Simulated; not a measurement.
# Pb2Ni2F12, revPBE: a self-consistent calculation at fixed positions

Program: an electronic-structure code (development build), plane waves with its own PAW datasets. The cell is a slab in vacuum. It was generated, and needn't be a real material.

## Input

Lengths are in Å, energies in eV and positions fractional. Keys for the starting density, mixing and convergence are left out.

```yaml
crystal:
  lattice:
    - [5.324407, 0.0, 0.0]
    - [-2.797476, -4.552519, 0.0]
    - [0.0, 0.0, 25.46746721]
  atoms:
    - { symbol: Pb, position: [0.496317, 0.464136, 0.33375914] }
    - { symbol: Pb, position: [0.842477, 0.158282, 0.51081122] }
    - { symbol: Ni, position: [0.174744, 0.812287, 0.4224817] }
    - { symbol: Ni, position: [0.529575, 0.51311, 0.59823422] }
    - { symbol: F, position: [0.294836, 0.722122, 0.35314039] }
    - { symbol: F, position: [0.660237, 0.431531, 0.5312955] }
    - { symbol: F, position: [0.167487, 0.501411, 0.46628269] }
    - { symbol: F, position: [0.524787, 0.205286, 0.63660786] }
    - { symbol: F, position: [0.783707, 0.592915, 0.40432391] }
    - { symbol: F, position: [0.11715, 0.307495, 0.578051] }
    - { symbol: F, position: [0.078252, 0.946634, 0.48858333] }
    - { symbol: F, position: [0.415423, 0.637291, 0.66624086] }
    - { symbol: F, position: [0.195052, 0.127773, 0.38669463] }
    - { symbol: F, position: [0.571599, 0.842597, 0.55797398] }
    - { symbol: F, position: [0.586503, 0.037714, 0.43879553] }
    - { symbol: F, position: [0.940395, 0.710154, 0.61582503] }
kpoints:
  mp_grid: { grid: [4, 4, 1], shift: [0.5, 0.5, 0.0] }
magnetization:
  spin_polarized: false
scf:
  occupations: { method: fermi_dirac, width: 0.1225 }
  lower_state_search: "off"
hamiltonian:
  pseudopotentials: { kind: paw }
  xc: revpbe
efield:
  axis: 3
  dipole_correction: true
basis:
  ecutwfc: 420
```

## Result

- Free energy: -45230.9681 eV per cell, -2826.9355 eV per atom (its zero depends on the PAW datasets)
- Energy extrapolated to zero smearing: -45230.7137 eV per cell
- Valence electrons: 148
- k-points at the start of the run: 8
- Spin: not polarised

Electrons near each atom are the smooth valence density's integral over a sphere (radii in Å: Pb 1.40, Ni 1.38, F 0.96). The spheres may overlap, only waves up to 11 Å⁻¹ are summed, and the values aren't ionic charges.

| Atom | Electrons |
|---|---|
| Pb 1 | 11.91 |
| Pb 2 | 12.17 |
| Ni 3 | 18.19 |
| Ni 4 | 17.83 |
| F 5 | 6.70 |
| F 6 | 6.67 |
| F 7 | 6.70 |
| F 8 | 6.50 |
| F 9 | 6.72 |
| F 10 | 6.68 |
| F 11 | 6.68 |
| F 12 | 6.44 |
| F 13 | 6.73 |
| F 14 | 6.74 |
| F 15 | 6.70 |
| F 16 | 6.52 |

Long-wave Fourier components of the smooth valence density, as its integral over the cell times exp(-iG·r), in electrons:

| h k l | d, Å | Re | Im |
|---|---|---|---|
| 0 0 1 | 25.468 | -119 | -4.44 |
| 0 0 2 | 12.734 | 53.8 | 3.67 |
| 0 0 3 | 8.489 | 6.94 | 0.84 |
| 0 0 4 | 6.367 | -33.1 | -2.77 |
| 0 0 5 | 5.093 | 26.7 | -1.21 |
| 1 -1 0 | 4.655 | 10.2 | -9.28 |
| 1 -1 1 | 4.580 | -13.3 | 13.9 |
| 1 -1 -1 | 4.580 | 4.45 | -0.44 |
| 0 1 0 | 4.553 | -18.4 | 12.3 |
| 1 0 0 | 4.536 | -17.7 | -9.95 |
| 0 1 1 | 4.481 | 15.4 | -15.5 |
| 0 1 -1 | 4.481 | 3.38 | -1.00 |
| 1 0 1 | 4.466 | -6.58 | -3.25 |
| 1 0 -1 | 4.466 | 20.9 | 13.8 |

This state isn't known to be the ground state.
